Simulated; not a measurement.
# HgSnCu2S4, r2SCAN: a self-consistent calculation at fixed positions

Program: an electronic-structure code (development build), plane waves with its own PAW datasets. The cell matches entry 2312276 of the Crystallography Open Database, at 1.036 times its volume per atom.

## Input

Lengths are in Å, energies in eV and positions fractional. Keys for the starting density, mixing and convergence are left out.

```yaml
crystal:
  lattice:
    - [-2.82262044, 2.82262044, 5.493684]
    - [2.82262044, -2.82262044, 5.493684]
    - [2.82262044, 2.82262044, -5.493684]
  atoms:
    - { symbol: Hg, position: [0.0, 0.0, 0.0] }
    - { symbol: Sn, position: [0.5, 0.5, 0.0] }
    - { symbol: Cu, position: [0.25, 0.75, 0.5] }
    - { symbol: Cu, position: [0.75, 0.25, 0.5] }
    - { symbol: S, position: [0.60342, 0.60342, 0.4804] }
    - { symbol: S, position: [0.39658, 0.87698, 0.0] }
    - { symbol: S, position: [0.12302, 0.12302, 0.5196] }
    - { symbol: S, position: [0.87698, 0.39658, 0.0] }
kpoints:
  mp_grid: { grid: [4, 4, 5], shift: [0.5, 0.5, 0.5] }
magnetization:
  spin_polarized: true
scf:
  occupations: { method: fermi_dirac }
hamiltonian:
  pseudopotentials: { kind: paw }
  xc: r2scan
basis:
  ecutwfc: 500
```

## Result

- Free energy: -36755.2289 eV per cell, -4594.4036 eV per atom (its zero depends on the PAW datasets)
- Energy extrapolated to zero smearing: -36755.2266 eV per cell
- Valence electrons: 96
- k-points at the start of the run: 26
- Spin: collinear, with every site's spin moment under 0.01 μB

Electrons near each atom are the smooth valence density's integral over a sphere (radii in Å: Hg 1.40, Sn 1.40, Cu 1.40, S 1.32). The spheres may overlap, only waves up to 11 Å⁻¹ are summed, and the values aren't ionic charges.

| Atom | Electrons |
|---|---|
| Hg 1 | 18.57 |
| Sn 2 | 12.29 |
| Cu 3 | 18.57 |
| Cu 4 | 18.57 |
| S 5 | 5.41 |
| S 6 | 5.41 |
| S 7 | 5.41 |
| S 8 | 5.41 |

Long-wave Fourier components of the smooth valence density, as its integral over the cell times exp(-iG·r), in electrons:

| h k l | d, Å | Re | Im |
|---|---|---|---|
| 1 1 -1 | 5.494 | -9.01 | 0.00 |
| 0 1 0 | 5.021 | 4.86 | 0.00 |
| 0 1 -1 | 5.021 | 4.86 | 0.00 |
| 1 0 0 | 5.021 | 4.86 | 0.00 |
| 1 0 -1 | 5.021 | 4.86 | 0.00 |
| 0 0 1 | 3.992 | -7.47 | 0.00 |
| 1 -1 0 | 3.992 | -7.47 | 0.00 |
| 0 2 -1 | 3.229 | 51.9 | 11.6 |
| 1 1 0 | 3.229 | 51.9 | -11.6 |
| 1 1 -2 | 3.229 | 51.9 | -11.6 |
| 2 0 -1 | 3.229 | 51.9 | 11.6 |
| 1 2 -2 | 3.072 | 5.13 | 0.00 |
| 1 2 -1 | 3.072 | 5.13 | 0.00 |
| 2 1 -2 | 3.072 | 5.13 | 0.00 |

This state isn't known to be the ground state.
